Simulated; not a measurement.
# Ge4Rb4I12, r2SCAN: a self-consistent calculation at fixed positions

Program: an electronic-structure code (development build), plane waves with its own PAW datasets. The cell is a crystal's, with a point defect. It was generated, and needn't be a real material.

## Input

Lengths are in Å, energies in eV and positions fractional. Keys for the starting density, mixing and convergence are left out.

```yaml
crystal:
  lattice:
    - [12.052808, -0.057492, -0.053632]
    - [-0.057492, 12.103867, 0.058448]
    - [-0.026816, 0.029224, 6.03874]
  atoms:
    - { symbol: Ge, position: [0.985532, 0.993255, 0.002461] }
    - { symbol: Ge, position: [0.99017, 0.481039, 0.021516] }
    - { symbol: Ge, position: [0.484214, 0.985783, 0.973524] }
    - { symbol: Ge, position: [0.489051, 0.497131, 0.96166] }
    - { symbol: Rb, position: [0.25697, 0.267036, 0.473487] }
    - { symbol: I, position: [0.224351, 0.742856, 0.495971] }
    - { symbol: Rb, position: [0.769416, 0.240272, 0.518998] }
    - { symbol: Rb, position: [0.742053, 0.753439, 0.494657] }
    - { symbol: I, position: [0.2473, 0.001634, 0.003499] }
    - { symbol: I, position: [0.237444, 0.512273, 0.011839] }
    - { symbol: I, position: [0.761083, 0.986773, 0.996853] }
    - { symbol: I, position: [0.773053, 0.519689, 0.999158] }
    - { symbol: I, position: [0.998465, 0.250451, 0.002082] }
    - { symbol: Rb, position: [0.996572, 0.754616, 0.03886] }
    - { symbol: I, position: [0.509743, 0.246694, 0.988774] }
    - { symbol: I, position: [0.492624, 0.73582, 0.97468] }
    - { symbol: I, position: [0.001847, 0.993842, 0.484369] }
    - { symbol: I, position: [0.009148, 0.519483, 0.508624] }
    - { symbol: I, position: [0.500173, 0.000576, 0.46385] }
    - { symbol: I, position: [0.499321, 0.502652, 0.540631] }
kpoints:
  mp_grid: { grid: [2, 2, 3], shift: [0.0, 0.0, 0.0] }
magnetization:
  spin_polarized: false
scf:
  occupations: { method: fermi_dirac }
  lower_state_search: "off"
hamiltonian:
  pseudopotentials: { kind: paw }
  xc: r2scan
basis:
  ecutwfc: 500
```

## Result

- Free energy: -120673.1314 eV per cell, -6033.6566 eV per atom (its zero depends on the PAW datasets)
- Energy extrapolated to zero smearing: -120673.0422 eV per cell
- Valence electrons: 296
- k-points at the start of the run: 8
- Spin: not polarised

Electrons near each atom are the smooth valence density's integral over a sphere (radii in Å: Ge 1.40, Rb 1.40, I 1.40). The spheres may overlap, only waves up to 11 Å⁻¹ are summed, and the values aren't ionic charges.

| Atom | Electrons |
|---|---|
| Ge 1 | 12.53 |
| Ge 2 | 12.57 |
| Ge 3 | 12.37 |
| Ge 4 | 12.54 |
| Rb 5 | 7.42 |
| I 6 | 15.03 |
| Rb 7 | 7.42 |
| Rb 8 | 7.42 |
| I 9 | 15.06 |
| I 10 | 15.07 |
| I 11 | 15.10 |
| I 12 | 15.12 |
| I 13 | 15.07 |
| Rb 14 | 7.46 |
| I 15 | 15.09 |
| I 16 | 15.07 |
| I 17 | 15.06 |
| I 18 | 15.06 |
| I 19 | 15.06 |
| I 20 | 15.13 |

Long-wave Fourier components of the smooth valence density, as the integral over the cell of the density times exp(-iG·r), in electrons:

| h k l | d, Å | Re | Im |
|---|---|---|---|
| 0 1 0 | 12.103 | -1.61 | 7.38 |
| 1 0 0 | 12.052 | -0.21 | -9.17 |
| 1 -1 0 | 8.581 | -8.45 | 8.67 |
| 1 1 0 | 8.500 | 7.07 | -2.33 |
| 0 2 0 | 6.051 | 78.9 | -3.28 |
| 0 0 1 | 6.038 | 64.7 | 2.34 |
| 2 0 0 | 6.026 | 65.7 | 6.33 |
| 1 -2 0 | 5.429 | 9.79 | 2.97 |
| 0 1 1 | 5.424 | 0.29 | -22.1 |
| 1 0 -1 | 5.418 | -2.71 | 21.4 |
| 2 -1 0 | 5.415 | -4.81 | 18.5 |
| 1 2 0 | 5.388 | 7.84 | 7.43 |
| 0 1 -1 | 5.383 | 0.08 | -7.01 |
| 1 0 1 | 5.380 | -8.96 | -3.89 |

This state isn't known to be the ground state.
